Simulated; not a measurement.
# HAl, r2SCAN: a self-consistent calculation at fixed positions

Program: an electronic-structure code (development build), plane waves with its own PAW datasets. The cell is a known structure type with other elements put in, at an estimated volume. It was generated, and needn't be a real material.

## Input

Lengths are in Å, energies in eV and positions fractional. Keys for the starting density, mixing and convergence are left out.

```yaml
crystal:
  lattice:
    - [0.0, 2.383916, 2.383916]
    - [2.383916, 0.0, 2.383916]
    - [2.383916, 2.383916, 0.0]
  atoms:
    - { symbol: H, position: [0.0, 0.0, 0.0] }
    - { symbol: Al, position: [0.5, 0.5, 0.5] }
kpoints:
  mp_grid: { grid: [6, 6, 6], shift: [0.0, 0.0, 0.0] }
magnetization:
  spin_polarized: false
scf:
  occupations: { method: fermi_dirac, width: 0.0574 }
  lower_state_search: "off"
hamiltonian:
  pseudopotentials: { kind: paw }
  xc: r2scan
basis:
  ecutwfc: 500
```

## Result

- Free energy: -554.8127 eV per cell, -277.4064 eV per atom (its zero depends on the PAW datasets)
- Energy extrapolated to zero smearing: -554.8069 eV per cell
- Valence electrons: 4
- k-points at the start of the run: 16
- Spin: not polarised

Electrons near each atom are the smooth valence density's integral over a sphere (radii in Å: H 0.66, Al 1.40). The spheres may overlap, only waves up to 11 Å⁻¹ are summed, and the values aren't ionic charges.

| Atom | Electrons |
|---|---|
| H 1 | 0.54 |
| Al 2 | 1.67 |

Long-wave Fourier components of the smooth valence density, as its integral over the cell times exp(-iG·r), in electrons:

| h k l | d, Å | Re | Im |
|---|---|---|---|
| 0 0 1 | 2.753 | 0.36 | 0.00 |
| 0 1 0 | 2.753 | 0.36 | 0.00 |
| 1 0 0 | 2.753 | 0.36 | 0.00 |
| 1 1 1 | 2.753 | 0.36 | 0.00 |
| 0 1 1 | 2.384 | 0.55 | 0.00 |
| 1 0 1 | 2.384 | 0.55 | 0.00 |
| 1 1 0 | 2.384 | 0.55 | 0.00 |
| 0 1 -1 | 1.686 | 0.14 | 0.00 |
| 1 0 -1 | 1.686 | 0.14 | 0.00 |
| 1 1 2 | 1.686 | 0.14 | 0.00 |
| 1 2 1 | 1.686 | 0.14 | 0.00 |
| 1 -1 0 | 1.686 | 0.14 | 0.00 |
| 2 1 1 | 1.686 | 0.14 | 0.00 |
| 0 1 2 | 1.438 | 0.25 | 0.00 |

This state isn't known to be the ground state.
